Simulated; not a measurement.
# Ag8Ti4, PBE +U: a self-consistent calculation at fixed positions

Program: an electronic-structure code (development build), plane waves with its own PAW datasets. The cell is a known structure type with other elements put in, at an estimated volume. It was generated, and needn't be a real material.

## Input

Lengths are in Å, energies in eV and positions fractional. Keys for the starting density, mixing and convergence are left out.

```yaml
crystal:
  lattice:
    - [2.690572, 4.660207, 0.0]
    - [-2.690572, 4.660207, 0.0]
    - [0.0, 0.0, 8.838202]
  atoms:
    - { symbol: Ag, position: [0.0, 0.0, 0.0] }
    - { symbol: Ag, position: [0.0, 0.0, 0.5] }
    - { symbol: Ag, position: [0.82786, 0.82786, 0.25] }
    - { symbol: Ag, position: [0.17214, 0.65572, 0.75] }
    - { symbol: Ag, position: [0.34428, 0.82786, 0.25] }
    - { symbol: Ag, position: [0.17214, 0.17214, 0.75] }
    - { symbol: Ag, position: [0.82786, 0.34428, 0.25] }
    - { symbol: Ag, position: [0.65572, 0.17214, 0.75] }
    - { symbol: Ti, position: [0.3333, 0.3334, 0.06398] }
    - { symbol: Ti, position: [0.6666, 0.6667, 0.56398] }
    - { symbol: Ti, position: [0.3333, 0.3334, 0.43602] }
    - { symbol: Ti, position: [0.6667, 0.6667, 0.93602] }
kpoints:
  mp_grid: { grid: [4, 4, 2], shift: [0.0, 0.0, 0.5] }
magnetization:
  spin_polarized: false
scf:
  occupations: { method: methfessel_paxton, width: 0.0188 }
  lower_state_search: "off"
hamiltonian:
  pseudopotentials: { kind: paw }
  xc: pbe
  hubbard:
    projectors: all-electron-ortho-atomic
    sites: [{ species: Ti, l: d, u_eff: 6.55 }]
basis:
  ecutwfc: 420
```

## Result

- Free energy: -70701.0055 eV per cell, -5891.7505 eV per atom (its zero depends on the PAW datasets)
- Energy extrapolated to zero smearing: -70701.0050 eV per cell
- Valence electrons: 200
- k-points at the start of the run: 10
- Spin: not polarised

Electrons near each atom are the smooth valence density's integral over a sphere (radii in Å: Ag 1.40, Ti 1.40). The spheres may overlap, only waves up to 11 Å⁻¹ are summed, and the values aren't ionic charges.

| Atom | Electrons |
|---|---|
| Ag 1 | 18.26 |
| Ag 2 | 18.26 |
| Ag 3 | 18.30 |
| Ag 4 | 18.30 |
| Ag 5 | 18.30 |
| Ag 6 | 18.30 |
| Ag 7 | 18.30 |
| Ag 8 | 18.30 |
| Ti 9 | 10.41 |
| Ti 10 | 10.41 |
| Ti 11 | 10.41 |
| Ti 12 | 10.41 |

Eigenvalues of the Hubbard occupation matrices (for one spin):

- Ti 9 3d: 0.04 0.04 0.07 0.07 0.95
- Ti 10 3d: 0.04 0.04 0.07 0.07 0.95
- Ti 11 3d: 0.04 0.04 0.07 0.07 0.95
- Ti 12 3d: 0.04 0.04 0.07 0.07 0.95

Long-wave Fourier components of the smooth valence density, as its integral over the cell times exp(-iG·r), in electrons:

| h k l | d, Å | Re | Im |
|---|---|---|---|
| 0 1 0 | 4.660 | 25.1 | 0.01 |
| 1 0 0 | 4.660 | 25.1 | 0.00 |
| 1 1 0 | 4.660 | 25.1 | 0.00 |
| 0 0 2 | 4.419 | -37.2 | 0.00 |
| 0 1 1 | 4.122 | 16.4 | 0.00 |
| 0 1 -1 | 4.122 | -16.4 | 0.00 |
| 1 0 1 | 4.122 | 16.4 | 0.00 |
| 1 0 -1 | 4.122 | -16.4 | 0.00 |
| 1 1 1 | 4.122 | -16.4 | 0.00 |
| 1 1 -1 | 4.122 | 16.4 | 0.00 |
| 0 1 2 | 3.207 | 6.01 | 0.00 |
| 0 1 -2 | 3.207 | 6.01 | 0.00 |
| 1 0 2 | 3.207 | 6.01 | 0.00 |
| 1 0 -2 | 3.207 | 6.02 | 0.00 |

A later search on this cell and these settings reached a lower state, so the state above isn't the ground state.
